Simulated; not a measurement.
# CInW3H, r2SCAN: a self-consistent calculation at fixed positions

Program: an electronic-structure code (development build), plane waves with its own PAW datasets. The cell is a crystal's, with a point defect. It was generated, and needn't be a real material.

## Input

Lengths are in Å, energies in eV and positions fractional. Keys for the starting density, mixing and convergence are left out.

```yaml
crystal:
  lattice:
    - [4.182551, -0.007633, -0.012449]
    - [-0.007633, 4.188904, 0.006135]
    - [-0.012449, 0.006135, 4.187458]
  atoms:
    - { symbol: C, position: [0.999247, 0.986114, 0.003565] }
    - { symbol: In, position: [0.505574, 0.496777, 0.502251] }
    - { symbol: W, position: [0.033431, 0.518148, 0.500629] }
    - { symbol: W, position: [0.493569, 0.000432, 0.502773] }
    - { symbol: W, position: [0.502784, 0.504569, 0.000165] }
    - { symbol: H, position: [0.605074, 0.039361, 0.972085] }
kpoints:
  mp_grid: { grid: [4, 4, 4], shift: [0.0, 0.0, 0.0] }
magnetization:
  spin_polarized: false
scf:
  occupations: { method: tetrahedron }
  lower_state_search: "off"
hamiltonian:
  pseudopotentials: { kind: paw }
  xc: r2scan
basis:
  ecutwfc: 500
```

## Result

- Free energy: -37036.9850 eV per cell, -6172.8308 eV per atom (its zero depends on the PAW datasets)
- Valence electrons: 60
- k-points at the start of the run: 36
- Spin: not polarised

Electrons near each atom are the smooth valence density's integral over a sphere (radii in Å: C 1.06, In 1.40, W 1.40, H 0.66). The spheres may overlap, only waves up to 11 Å⁻¹ are summed, and the values aren't ionic charges.

| Atom | Electrons |
|---|---|
| C 1 | 3.17 |
| In 2 | 15.57 |
| W 3 | 13.44 |
| W 4 | 13.43 |
| W 5 | 13.43 |
| H 6 | 0.66 |

Long-wave Fourier components of the smooth valence density, as its integral over the cell times exp(-iG·r), in electrons:

| h k l | d, Å | Re | Im |
|---|---|---|---|
| 0 1 0 | 4.189 | -15.7 | 1.26 |
| 0 0 1 | 4.187 | -15.8 | 0.41 |
| 1 0 0 | 4.183 | -17.4 | -1.55 |
| 1 0 -1 | 2.968 | 2.18 | 2.46 |
| 0 1 1 | 2.966 | 2.98 | -0.39 |
| 1 -1 0 | 2.965 | 1.91 | 0.14 |
| 0 1 -1 | 2.957 | 2.92 | -0.53 |
| 1 1 0 | 2.954 | 2.45 | 2.31 |
| 1 0 1 | 2.950 | 2.07 | 1.75 |
| 1 -1 -1 | 2.427 | 11.8 | 0.34 |
| 1 1 -1 | 2.416 | 11.6 | -1.04 |
| 1 -1 1 | 2.413 | 11.6 | 0.00 |
| 1 1 1 | 2.412 | 11.4 | -1.32 |
| 0 2 0 | 2.094 | 19.3 | -1.10 |

This state isn't known to be the ground state.
